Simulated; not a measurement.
# F12Sb2Co, PBE: a self-consistent calculation at fixed positions

Program: an electronic-structure code (development build), plane waves with its own PAW datasets. The cell is a crystal's, with a point defect. It was generated, and needn't be a real material.

## Input

Lengths are in Å, energies in eV and positions fractional. Keys for the starting density, mixing and convergence are left out.

```yaml
crystal:
  lattice:
    - [5.200204, 0.009124, -0.010942]
    - [2.580951, 4.940879, -0.017721]
    - [0.116192, 2.681508, 8.539722]
  atoms:
    - { symbol: F, position: [0.947376, 0.243017, 0.560009] }
    - { symbol: F, position: [0.039548, 0.772145, 0.432445] }
    - { symbol: F, position: [0.979374, 0.248821, 0.857701] }
    - { symbol: F, position: [0.033075, 0.751735, 0.14347] }
    - { symbol: Sb, position: [0.233266, 0.995914, 0.760149] }
    - { symbol: Sb, position: [0.777838, 0.017096, 0.233099] }
    - { symbol: F, position: [0.520143, 0.766572, 0.93357] }
    - { symbol: F, position: [0.480505, 0.223588, 0.071353] }
    - { symbol: Co, position: [0.504533, 0.504765, 0.500801] }
    - { symbol: F, position: [0.474566, 0.788435, 0.628338] }
    - { symbol: F, position: [0.531589, 0.219436, 0.371188] }
    - { symbol: F, position: [0.039944, 0.764539, 0.790376] }
    - { symbol: F, position: [0.937937, 0.249874, 0.196691] }
    - { symbol: F, position: [0.398907, 0.245014, 0.685021] }
    - { symbol: F, position: [0.592639, 0.775826, 0.314664] }
kpoints:
  mp_grid: { grid: [4, 4, 2], shift: [0.0, 0.5, 0.5] }
magnetization:
  spin_polarized: false
scf:
  occupations: { method: fermi_dirac }
  lower_state_search: "off"
hamiltonian:
  pseudopotentials: { kind: paw }
  xc: pbe
basis:
  ecutwfc: 420
```

## Result

- Free energy: -27792.1333 eV per cell, -1852.8089 eV per atom (its zero depends on the PAW datasets)
- Energy extrapolated to zero smearing: -27792.0207 eV per cell
- Valence electrons: 131
- k-points at the start of the run: 16
- Spin: not polarised

Electrons near each atom are the smooth valence density's integral over a sphere (radii in Å: F 0.96, Sb 1.40, Co 1.39). The spheres may overlap, only waves up to 11 Å⁻¹ are summed, and the values aren't ionic charges.

| Atom | Electrons |
|---|---|
| F 1 | 6.70 |
| F 2 | 6.71 |
| F 3 | 6.74 |
| F 4 | 6.74 |
| Sb 5 | 14.15 |
| Sb 6 | 14.47 |
| F 7 | 6.71 |
| F 8 | 6.75 |
| Co 9 | 16.03 |
| F 10 | 6.74 |
| F 11 | 6.73 |
| F 12 | 6.68 |
| F 13 | 6.76 |
| F 14 | 6.74 |
| F 15 | 6.72 |

Long-wave Fourier components of the smooth valence density, as the integral over the cell of the density times exp(-iG·r), in electrons:

| h k l | d, Å | Re | Im |
|---|---|---|---|
| 0 0 1 | 8.547 | -16.2 | -0.26 |
| 0 1 1 | 4.770 | 13.3 | -1.12 |
| 0 1 0 | 4.713 | 15.4 | -0.62 |
| 1 0 0 | 4.564 | -9.98 | 1.15 |
| 1 1 0 | 4.542 | 18.4 | -0.90 |
| 1 1 1 | 4.295 | 14.5 | -1.52 |
| 0 0 2 | 4.273 | -12.5 | -1.68 |
| 1 0 -1 | 4.268 | -13.6 | -0.08 |
| 1 0 1 | 3.821 | 43.0 | -0.67 |
| 1 1 -1 | 3.777 | -41.6 | 2.50 |
| 0 1 2 | 3.772 | -42.6 | 0.48 |
| 0 1 -1 | 3.690 | 14.8 | -0.23 |
| 1 1 2 | 3.384 | 15.4 | -2.54 |
| 1 0 -2 | 3.349 | -17.7 | 0.85 |

This state isn't known to be the ground state. Spin polarisation was switched off, and a magnetic state may lie much lower.
